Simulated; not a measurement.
# Cd3Br, revPBE: a self-consistent calculation at fixed positions

Program: an electronic-structure code (development build), plane waves with its own PAW datasets. The cell is a known structure type with other elements put in, at an estimated volume, with no exact symmetry. It was generated, and needn't be a real material.

## Input

Lengths are in Å, energies in eV and positions fractional. Keys for the starting density, mixing and convergence are left out.

```yaml
crystal:
  lattice:
    - [4.46403469, 0.01075098, 0.00814684]
    - [0.01075098, 4.47598379, 0.00921943]
    - [0.00814684, 0.00921943, 4.47774533]
  atoms:
    - { symbol: Cd, position: [0.989778, 0.491929, 0.499703] }
    - { symbol: Cd, position: [0.50216, 0.991314, 0.499041] }
    - { symbol: Cd, position: [0.503927, 0.500482, 0.983926] }
    - { symbol: Br, position: [0.007333, 0.001706, 0.993856] }
kpoints:
  mp_grid: { grid: [4, 4, 4], shift: [0.5, 0.0, 0.0] }
magnetization:
  spin_polarized: false
scf:
  occupations: { method: fermi_dirac, width: 0.0422 }
  lower_state_search: "off"
hamiltonian:
  pseudopotentials: { kind: paw }
  xc: revpbe
basis:
  ecutwfc: 420
```

## Result

- Free energy: -27568.1378 eV per cell, -6892.0344 eV per atom (its zero depends on the PAW datasets)
- Energy extrapolated to zero smearing: -27568.1329 eV per cell
- Valence electrons: 67
- k-points at the start of the run: 32
- Spin: not polarised

Electrons near each atom are the smooth valence density's integral over a sphere (radii in Å: Cd 1.40, Br 1.40). The spheres may overlap, only waves up to 11 Å⁻¹ are summed, and the values aren't ionic charges.

| Atom | Electrons |
|---|---|
| Cd 1 | 18.67 |
| Cd 2 | 18.70 |
| Cd 3 | 18.69 |
| Br 4 | 6.07 |

Long-wave Fourier components of the smooth valence density, as its integral over the cell times exp(-iG·r), in electrons:

| h k l | d, Å | Re | Im |
|---|---|---|---|
| 0 0 1 | 4.478 | -11.9 | 1.71 |
| 0 1 0 | 4.476 | -11.8 | 0.07 |
| 1 0 0 | 4.464 | -11.8 | 1.48 |
| 0 1 1 | 3.172 | -10.7 | -1.39 |
| 1 1 0 | 3.168 | -10.6 | -2.74 |
| 1 0 1 | 3.167 | -10.7 | -2.12 |
| 0 1 -1 | 3.159 | -10.7 | 1.30 |
| 1 0 -1 | 3.156 | -10.6 | 0.34 |
| 1 -1 0 | 3.153 | -10.7 | 0.34 |
| 1 1 1 | 2.593 | 38.1 | 2.81 |
| 1 1 -1 | 2.580 | 37.9 | 0.03 |
| 1 -1 -1 | 2.579 | 37.9 | -2.37 |
| 1 -1 1 | 2.578 | 38.0 | 0.40 |
| 0 0 2 | 2.239 | 32.6 | 2.37 |

This state isn't known to be the ground state.
